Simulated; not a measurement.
# HSiGaPd, PBE: a self-consistent calculation at fixed positions

Program: an electronic-structure code (development build), plane waves with its own PAW datasets. The cell is a known structure type with other elements put in, then strained and with its atoms displaced. It was generated, and needn't be a real material.

## Input

Lengths are in Å, energies in eV and positions fractional. Keys for the starting density, mixing and convergence are left out.

```yaml
crystal:
  lattice:
    - [4.085226, 0.029252, -0.069647]
    - [-2.01728, 3.341062, 0.063489]
    - [-0.081082, 0.038534, 4.502283]
  atoms:
    - { symbol: H, position: [0.684505, 0.338918, 0.922912] }
    - { symbol: Si, position: [0.31626, 0.667284, 0.421876] }
    - { symbol: Ga, position: [0.650915, 0.332966, 0.555696] }
    - { symbol: Pd, position: [0.971223, 0.980588, 0.991997] }
kpoints:
  mp_grid: { grid: [5, 5, 4], shift: [0.5, 0.0, 0.0] }
magnetization:
  spin_polarized: false
scf:
  occupations: { method: fermi_dirac }
  lower_state_search: "off"
hamiltonian:
  pseudopotentials: { kind: paw }
  xc: pbe
basis:
  ecutwfc: 420
```

## Result

- Free energy: -11405.7913 eV per cell, -2851.4478 eV per atom (its zero depends on the PAW datasets)
- Energy extrapolated to zero smearing: -11405.7639 eV per cell
- Valence electrons: 36
- k-points at the start of the run: 51
- Spin: not polarised

Electrons near each atom are the smooth valence density's integral over a sphere (radii in Å: H 0.66, Si 1.40, Ga 1.40, Pd 1.40). The spheres may overlap, only waves up to 11 Å⁻¹ are summed, and the values aren't ionic charges.

| Atom | Electrons |
|---|---|
| H 1 | 0.61 |
| Si 2 | 3.24 |
| Ga 3 | 12.39 |
| Pd 4 | 16.98 |

Long-wave Fourier components of the smooth valence density, as its integral over the cell times exp(-iG·r), in electrons:

| h k l | d, Å | Re | Im |
|---|---|---|---|
| 0 0 1 | 4.500 | 3.21 | 3.76 |
| 1 0 0 | 3.512 | 6.16 | 9.61 |
| 1 -1 0 | 3.465 | 7.55 | -7.53 |
| 0 1 0 | 3.355 | 6.71 | -6.19 |
| 1 -1 -1 | 2.798 | 11.3 | 7.70 |
| 1 0 -1 | 2.797 | 18.8 | -2.34 |
| 1 0 1 | 2.740 | 12.3 | -4.68 |
| 0 1 1 | 2.712 | 17.6 | 6.36 |
| 1 -1 1 | 2.695 | 17.1 | 6.32 |
| 0 1 -1 | 2.667 | 11.5 | 8.16 |
| 0 0 2 | 2.250 | 15.1 | -3.28 |
| 2 -1 0 | 2.042 | 14.7 | 3.10 |
| 1 1 0 | 1.974 | 14.1 | 2.81 |
| 1 -2 0 | 1.949 | 14.2 | 0.16 |

This state isn't known to be the ground state.
